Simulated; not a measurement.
# Ba2Mn2F6, PBE +U: a self-consistent calculation at fixed positions

Program: an electronic-structure code (development build), plane waves with its own PAW datasets. The cell is a known structure type with other elements put in, at an estimated volume. It was generated, and needn't be a real material.

## Input

Lengths are in Å, energies in eV and positions fractional. Keys for the starting density, mixing and convergence are left out.

```yaml
crystal:
  lattice:
    - [4.06678115, 0.0, 4.06678115]
    - [0.0, 4.06678115, 0.0]
    - [4.06678115, 0.0, -4.06678115]
  atoms:
    - { symbol: Ba, position: [0.0, 0.0, 0.0] }
    - { symbol: Ba, position: [0.5, 0.0, 0.5] }
    - { symbol: Mn, position: [0.0, 0.5, 0.5], spin: 4.5 }
    - { symbol: Mn, position: [0.5, 0.5, 0.0], spin: 4.5 }
    - { symbol: F, position: [0.25, 0.5, 0.75] }
    - { symbol: F, position: [0.75, 0.5, 0.25] }
    - { symbol: F, position: [0.0, 0.0, 0.5] }
    - { symbol: F, position: [0.5, 0.0, 0.0] }
    - { symbol: F, position: [0.25, 0.5, 0.25] }
    - { symbol: F, position: [0.75, 0.5, 0.75] }
kpoints:
  mp_grid: { grid: [3, 5, 3], shift: [0.5, 0.0, 0.5] }
magnetization:
  spin_polarized: true
scf:
  occupations: { method: fermi_dirac }
hamiltonian:
  pseudopotentials: { kind: paw }
  xc: pbe
  hubbard:
    projectors: all-electron-ortho-atomic
    sites: [{ species: Mn, l: d, u_eff: 4.53 }]
    double_counting: amf
basis:
  ecutwfc: 420
```

## Result

- Free energy: -24559.4587 eV per cell, -2455.9459 eV per atom (its zero depends on the PAW datasets)
- Energy extrapolated to zero smearing: -24559.4529 eV per cell
- Valence electrons: 92
- k-points at the start of the run: 23 (the crystal's symmetry wasn't imposed)
- Spin: collinear, with every site's spin moment under 0.01 μB

Electrons near each atom are the smooth valence density's integral over a sphere (radii in Å: Ba 1.40, Mn 1.40, F 0.96). The spheres may overlap, only waves up to 11 Å⁻¹ are summed, and the values aren't ionic charges.

| Atom | Electrons |
|---|---|
| Ba 1 | 7.34 |
| Ba 2 | 7.34 |
| Mn 3 | 15.03 |
| Mn 4 | 15.03 |
| F 5 | 6.76 |
| F 6 | 6.76 |
| F 7 | 6.76 |
| F 8 | 6.76 |
| F 9 | 6.76 |
| F 10 | 6.76 |

Long-wave Fourier components of the smooth valence density, as its integral over the cell times exp(-iG·r), in electrons:

| h k l | d, Å | Re | Im |
|---|---|---|---|
| 0 1 0 | 4.067 | -26.2 | 0.00 |
| 1 0 1 | 4.067 | -26.2 | 0.00 |
| 1 0 -1 | 4.067 | -26.2 | 0.00 |
| 0 0 2 | 2.876 | 16.2 | 0.00 |
| 1 1 1 | 2.876 | 16.2 | 0.00 |
| 1 1 -1 | 2.876 | 16.2 | 0.00 |
| 1 -1 1 | 2.876 | 16.2 | 0.00 |
| 1 -1 -1 | 2.876 | 16.2 | 0.00 |
| 2 0 0 | 2.876 | 16.2 | 0.00 |
| 0 1 2 | 2.348 | 14.0 | 0.00 |
| 0 1 -2 | 2.348 | 14.0 | 0.00 |
| 2 1 0 | 2.348 | 14.0 | 0.00 |
| 2 -1 0 | 2.348 | 14.0 | 0.00 |
| 0 2 0 | 2.033 | 41.8 | 0.00 |

This state isn't known to be the ground state.
